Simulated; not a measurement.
# Al4O6, a composed functional: a self-consistent calculation at fixed positions

Program: an electronic-structure code (development build), plane waves with its own PAW datasets. The cell is strained, with displaced atoms. It was generated, and needn't be a real material.

## Input

Lengths are in Å, energies in eV and positions fractional. Keys for the starting density, mixing and convergence are left out.

```yaml
crystal:
  lattice:
    - [2.403818, 4.131113, -0.004276]
    - [-2.411325, 4.135448, 0.002293]
    - [-0.003496, -2.756566, 4.371222]
  atoms:
    - { symbol: Al, position: [0.353932, 0.349666, 0.06561] }
    - { symbol: Al, position: [0.210416, 0.145531, 0.42581] }
    - { symbol: Al, position: [0.63945, 0.691907, 0.973157] }
    - { symbol: Al, position: [0.889363, 0.849272, 0.599365] }
    - { symbol: O, position: [0.551598, 0.974128, 0.764608] }
    - { symbol: O, position: [0.263175, 0.55101, 0.757813] }
    - { symbol: O, position: [0.906859, 0.301964, 0.772727] }
    - { symbol: O, position: [0.456216, 0.083152, 0.288547] }
    - { symbol: O, position: [0.74182, 0.490755, 0.287645] }
    - { symbol: O, position: [0.037393, 0.742733, 0.251067] }
kpoints:
  mp_grid: { grid: [5, 5, 4], shift: [0.0, 0.5, 0.0] }
magnetization:
  spin_polarized: false
scf:
  occupations: { method: fermi_dirac, width: 0.0911 }
  lower_state_search: "off"
hamiltonian:
  pseudopotentials: { kind: paw }
  xc: { exchange: { pbe: 0.5, rpbe: 0.5 }, correlation: pbe }
basis:
  ecutwfc: 420
```

## Result

- Free energy: -5577.1237 eV per cell, -557.7124 eV per atom (its zero depends on the PAW datasets)
- Energy extrapolated to zero smearing: -5577.1237 eV per cell
- Valence electrons: 48
- k-points at the start of the run: 51
- Spin: not polarised

Electrons near each atom are the smooth valence density's integral over a sphere (radii in Å: Al 1.40, O 0.95). The spheres may overlap, only waves up to 11 Å⁻¹ are summed, and the values aren't ionic charges.

| Atom | Electrons |
|---|---|
| Al 1 | 3.66 |
| Al 2 | 4.54 |
| Al 3 | 4.14 |
| Al 4 | 3.81 |
| O 5 | 5.92 |
| O 6 | 5.94 |
| O 7 | 5.83 |
| O 8 | 6.08 |
| O 9 | 5.85 |
| O 10 | 5.88 |

Long-wave Fourier components of the smooth valence density, as its integral over the cell times exp(-iG·r), in electrons:

| h k l | d, Å | Re | Im |
|---|---|---|---|
| 0 0 1 | 4.370 | -0.81 | 0.12 |
| 0 1 0 | 3.971 | -2.26 | -0.04 |
| 1 0 0 | 3.960 | -1.44 | 1.63 |
| 1 1 -1 | 3.943 | 0.43 | -1.55 |
| 1 0 -1 | 3.515 | -2.23 | 0.31 |
| 0 1 -1 | 3.512 | -4.94 | 0.62 |
| 1 1 0 | 3.496 | -6.12 | 1.90 |
| 0 1 1 | 2.578 | 3.23 | -0.33 |
| 1 0 1 | 2.571 | 2.98 | -0.97 |
| 1 1 -2 | 2.569 | 1.11 | 0.07 |
| 1 -1 0 | 2.408 | -10.8 | -2.52 |
| 1 2 -1 | 2.393 | -9.26 | 1.32 |
| 2 1 -1 | 2.390 | -10.9 | -1.53 |
| 1 0 -2 | 2.221 | 2.06 | 0.62 |

This state isn't known to be the ground state.
